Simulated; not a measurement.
# Ba2Hg, HSE06: a self-consistent calculation at fixed positions

Program: an electronic-structure code (development build), plane waves with its own PAW datasets. The cell is strained, with displaced atoms. It was generated, and needn't be a real material.

## Input

Lengths are in Å, energies in eV and positions fractional. Keys for the starting density, mixing and convergence are left out.

```yaml
crystal:
  lattice:
    - [0.020757, 4.151595, -0.012369]
    - [4.210876, 0.020757, -0.003234]
    - [2.121665, 2.108544, -7.585376]
  atoms:
    - { symbol: Ba, position: [0.363918, 0.358771, 0.257672] }
    - { symbol: Ba, position: [0.635008, 0.625671, 0.7404] }
    - { symbol: Hg, position: [0.995678, 0.000607, 0.996189] }
kpoints:
  mp_grid: { grid: [3, 3, 2], shift: [0, 0, 0] }
magnetization:
  spin_polarized: false
scf:
  occupations: { method: fermi_dirac }
hamiltonian:
  pseudopotentials: { kind: paw }
  xc: hse06
basis:
  ecutwfc: 420
```

## Result

The hybrid ran on the mesh above. Its free energy and density were then corrected to a 5×5×3 mesh, by adding the change that a PBE run showed between the two meshes.

- Free energy: -25726.5298 eV per cell, -8575.5099 eV per atom (its zero depends on the PAW datasets)
- Valence electrons: 40
- k-points at the start of the run: 10
- Spin: not polarised

Electrons near each atom are the smooth valence density's integral over a sphere (radii in Å: Ba 1.40, Hg 1.40). The spheres may overlap, only waves up to 11 Å⁻¹ are summed, and the values aren't ionic charges.

| Atom | Electrons |
|---|---|
| Ba 1 | 7.34 |
| Ba 2 | 7.34 |
| Hg 3 | 18.60 |

Long-wave Fourier components of the smooth valence density, as its integral over the cell times exp(-iG·r), in electrons:

| h k l | d, Å | Re | Im |
|---|---|---|---|
| 0 0 1 | 7.577 | 17.7 | 0.44 |
| 0 1 1 | 4.059 | 8.01 | -0.10 |
| 0 1 0 | 4.056 | 8.38 | -0.40 |
| 1 0 1 | 4.010 | 7.90 | 0.71 |
| 1 0 0 | 3.998 | 8.47 | 0.39 |
| 0 0 2 | 3.789 | 5.20 | 0.59 |
| 0 1 2 | 3.237 | 18.9 | 0.93 |
| 0 1 -1 | 3.232 | 19.2 | -0.12 |
| 1 0 2 | 3.217 | 18.7 | 1.08 |
| 1 0 -1 | 3.198 | 19.0 | 0.03 |
| 1 1 1 | 2.971 | 19.1 | 0.98 |
| 1 -1 0 | 2.942 | 18.9 | 0.08 |
| 1 1 2 | 2.771 | 11.5 | 0.82 |
| 1 1 0 | 2.761 | 10.7 | 0.23 |

This state isn't known to be the ground state.
